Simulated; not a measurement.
# SiRh3Dy, revPBE: a self-consistent calculation at fixed positions

Program: an electronic-structure code (development build), plane waves with its own PAW datasets. The cell is a known structure type with other elements put in, at an estimated volume. It was generated, and needn't be a real material.

## Input

Lengths are in Å, energies in eV and positions fractional. Keys for the starting density, mixing and convergence are left out.

```yaml
crystal:
  lattice:
    - [4.293422, 0.0, 0.0]
    - [0.0, 4.293422, 0.0]
    - [0.0, 0.0, 4.293422]
  atoms:
    - { symbol: Si, position: [0.5, 0.5, 0.5] }
    - { symbol: Rh, position: [0.0, 0.5, 0.5] }
    - { symbol: Rh, position: [0.5, 0.0, 0.5] }
    - { symbol: Rh, position: [0.5, 0.5, 0.0] }
    - { symbol: Dy, position: [0.0, 0.0, 0.0] }
kpoints:
  mp_grid: { grid: [4, 4, 4], shift: [0.5, 0.5, 0.5] }
magnetization:
  spin_polarized: false
scf:
  occupations: { method: methfessel_paxton, width: 0.0528 }
  lower_state_search: "off"
hamiltonian:
  pseudopotentials: { kind: paw }
  xc: revpbe
basis:
  ecutwfc: 420
```

## Result

- Free energy: -30473.7472 eV per cell, -6094.7494 eV per atom (its zero depends on the PAW datasets)
- Energy extrapolated to zero smearing: -30473.7449 eV per cell
- Valence electrons: 75
- k-points at the start of the run: 4
- Spin: not polarised

Electrons near each atom are the smooth valence density's integral over a sphere (radii in Å: Si 1.40, Rh 1.40, Dy 1.40). The spheres may overlap, only waves up to 11 Å⁻¹ are summed, and the values aren't ionic charges.

| Atom | Electrons |
|---|---|
| Si 1 | 5.76 |
| Rh 2 | 16.64 |
| Rh 3 | 16.64 |
| Rh 4 | 16.64 |
| Dy 5 | 17.91 |

Long-wave Fourier components of the smooth valence density, as its integral over the cell times exp(-iG·r), in electrons:

| h k l | d, Å | Re | Im |
|---|---|---|---|
| 0 0 1 | 4.293 | -0.10 | 0.00 |
| 0 1 0 | 4.293 | -0.10 | 0.00 |
| 1 0 0 | 4.293 | -0.10 | 0.00 |
| 0 1 1 | 3.036 | 3.02 | 0.00 |
| 0 1 -1 | 3.036 | 3.02 | 0.00 |
| 1 0 1 | 3.036 | 3.02 | 0.00 |
| 1 0 -1 | 3.036 | 3.02 | 0.00 |
| 1 1 0 | 3.036 | 3.02 | 0.00 |
| 1 -1 0 | 3.036 | 3.02 | 0.00 |
| 1 1 1 | 2.479 | 36.9 | 0.00 |
| 1 1 -1 | 2.479 | 36.9 | 0.00 |
| 1 -1 1 | 2.479 | 36.9 | 0.00 |
| 1 -1 -1 | 2.479 | 36.9 | 0.00 |
| 0 0 2 | 2.147 | 31.8 | 0.00 |

A later search on this cell and these settings reached a state 22 meV per atom lower, so the state above isn't the ground state.
